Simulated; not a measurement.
# KCd4P3, PBEsol: a self-consistent calculation at fixed positions

Program: an electronic-structure code (development build), plane waves with its own PAW datasets. The cell matches entry 4326069 of the Crystallography Open Database, at 1.045 times its volume per atom.

## Input

Lengths are in Å, energies in eV and positions fractional. Keys for the starting density, mixing and convergence are left out.

```yaml
crystal:
  lattice:
    - [4.418291, 0.0, 0.0]
    - [-2.209146, 3.826358, 0.0]
    - [-2.209146, 1.275453, 11.969465]
  atoms:
    - { symbol: K, position: [0.5, 0.5, 0.5] }
    - { symbol: Cd, position: [0.09027, 0.90973, 0.27081] }
    - { symbol: Cd, position: [0.90973, 0.09027, 0.72919] }
    - { symbol: Cd, position: [0.30177, 0.69823, 0.90531] }
    - { symbol: Cd, position: [0.69823, 0.30177, 0.09469] }
    - { symbol: P, position: [0.22904, 0.77096, 0.68712] }
    - { symbol: P, position: [0.77096, 0.22904, 0.31288] }
    - { symbol: P, position: [0.0, 0.0, 0.0] }
kpoints:
  mp_grid: { grid: [5, 5, 2], shift: [0.0, 0.0, 0.0] }
magnetization:
  spin_polarized: false
scf:
  occupations: { method: fermi_dirac, width: 0.0919 }
  lower_state_search: "off"
hamiltonian:
  pseudopotentials: { kind: paw }
  xc: pbesol
basis:
  ecutwfc: 420
```

## Result

- Free energy: -36473.7158 eV per cell, -4559.2145 eV per atom (its zero depends on the PAW datasets)
- Energy extrapolated to zero smearing: -36473.7078 eV per cell
- Valence electrons: 104
- k-points at the start of the run: 18
- Spin: not polarised

Electrons near each atom are the smooth valence density's integral over a sphere (radii in Å: K 1.40, Cd 1.40, P 1.39). The spheres may overlap, only waves up to 11 Å⁻¹ are summed, and the values aren't ionic charges.

| Atom | Electrons |
|---|---|
| K 1 | 7.84 |
| Cd 2 | 18.76 |
| Cd 3 | 18.76 |
| Cd 4 | 18.69 |
| Cd 5 | 18.69 |
| P 6 | 4.44 |
| P 7 | 4.44 |
| P 8 | 4.33 |

Long-wave Fourier components of the smooth valence density, as its integral over the cell times exp(-iG·r), in electrons:

| h k l | d, Å | Re | Im |
|---|---|---|---|
| 0 0 1 | 11.970 | 19.6 | 0.00 |
| 0 0 2 | 5.985 | -15.4 | 0.00 |
| 0 0 3 | 3.990 | 7.41 | 0.00 |
| 0 1 0 | 3.805 | 13.5 | 0.00 |
| 1 0 0 | 3.805 | 13.5 | 0.00 |
| 1 -1 -1 | 3.805 | 13.5 | 0.00 |
| 1 0 -1 | 3.742 | -7.88 | 0.00 |
| 0 1 1 | 3.742 | -7.88 | 0.00 |
| 1 -1 0 | 3.742 | -7.88 | 0.00 |
| 1 -1 -2 | 3.520 | 1.24 | 0.00 |
| 0 1 -1 | 3.520 | 1.24 | 0.00 |
| 1 0 1 | 3.520 | 1.24 | 0.00 |
| 0 1 2 | 3.377 | -56.9 | 0.00 |
| 1 0 -2 | 3.377 | -56.9 | 0.00 |

This state isn't known to be the ground state.
